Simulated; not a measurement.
# NiSnF6, PBE with spin-orbit coupling: a self-consistent calculation at fixed positions

Program: an electronic-structure code (development build), plane waves with its own PAW datasets. The cell is strained, with displaced atoms. It was generated, and needn't be a real material. It carries a charge of -1 e.

## Input

Lengths are in Å, energies in eV and positions fractional. Keys for the starting density, mixing and convergence are left out.

```yaml
crystal:
  lattice:
    - [2.632267, 4.518491, 0.00444]
    - [-2.652846, 4.530372, 0.010928]
    - [-2.651764, 1.521982, 4.679723]
  atoms:
    - { symbol: Ni, position: [0.522666, 0.9944, 0.487457], spin: 2, spin_axis: [-0.47438, 0.27227, 0.83716] }
    - { symbol: Sn, position: [0.962831, 0.98931, 0.953554] }
    - { symbol: F, position: [0.414211, 0.559182, 0.252586] }
    - { symbol: F, position: [0.988601, 0.207006, 0.259674] }
    - { symbol: F, position: [0.835891, 0.772126, 0.270178] }
    - { symbol: F, position: [0.648988, 0.365343, 0.774999] }
    - { symbol: F, position: [0.021996, 0.787118, 0.780846] }
    - { symbol: F, position: [0.186753, 0.221418, 0.719318] }
kpoints:
  mp_grid: { grid: [4, 5, 4], shift: [0.0, 0.0, 0.5] }
magnetization:
  noncollinear: true
  spin_orbit: true
scf:
  occupations: { method: fermi_dirac }
hamiltonian:
  pseudopotentials: { kind: paw_fr }
  xc: pbe
total_charge: -1
basis:
  ecutwfc: 420
```

## Result

- Free energy: -16704.8773 eV per cell, -2088.1097 eV per atom (its zero depends on the PAW datasets)
- Energy extrapolated to zero smearing: -16704.8098 eV per cell
- Valence electrons: 75
- k-points at the start of the run: 80
- Spin: spinor wavefunctions
- Total spin moment of the cell: about (-0.8, 0.0, 0.7) μB

Electrons near each atom are the smooth valence density's integral over a sphere (radii in Å: Ni 1.38, Sn 1.40, F 0.96). The spheres may overlap, only waves up to 11 Å⁻¹ are summed, and the values aren't ionic charges. The spin moments are the program's own, under a smooth weight round each atom that overlaps its neighbours', so an atom can show some of a neighbour's spin and they needn't add up to the total.

| Atom | Electrons | Spin moment (x, y, z), μB |
|---|---|---|
| Ni 1 | 16.89 | -0.75, -0.03, 0.62 |
| Sn 2 | 14.64 | 0.00, 0.00, 0.00 |
| F 3 | 6.68 | -0.01, 0.00, 0.01 |
| F 4 | 6.64 | -0.01, 0.00, 0.01 |
| F 5 | 6.76 | -0.02, 0.00, 0.01 |
| F 6 | 7.04 | 0.00, 0.00, 0.00 |
| F 7 | 6.92 | -0.01, 0.00, 0.00 |
| F 8 | 6.70 | -0.01, 0.00, 0.01 |

Long-wave Fourier components of the smooth valence density, as the integral over the cell of the density times exp(-iG·r), in electrons:

| h k l | d, Å | Re | Im |
|---|---|---|---|
| 0 0 1 | 4.674 | -5.90 | 1.32 |
| 0 1 1 | 4.352 | 0.55 | 4.73 |
| 1 0 0 | 4.331 | 3.71 | 5.43 |
| 1 1 0 | 4.301 | 1.03 | 5.44 |
| 0 1 0 | 3.823 | 19.5 | -1.17 |
| 1 0 -1 | 3.820 | 19.4 | -3.44 |
| 1 1 1 | 3.807 | 22.6 | 6.00 |
| 0 1 2 | 2.787 | 19.6 | 8.26 |
| 1 0 1 | 2.777 | 22.6 | 4.50 |
| 1 1 -1 | 2.767 | 25.1 | -0.91 |
| 1 -1 -1 | 2.643 | 1.96 | -1.78 |
| 1 2 1 | 2.625 | 10.3 | 6.02 |
| 2 1 0 | 2.615 | 7.65 | 2.45 |
| 1 0 -2 | 2.388 | -8.23 | -0.84 |

This state isn't known to be the ground state.
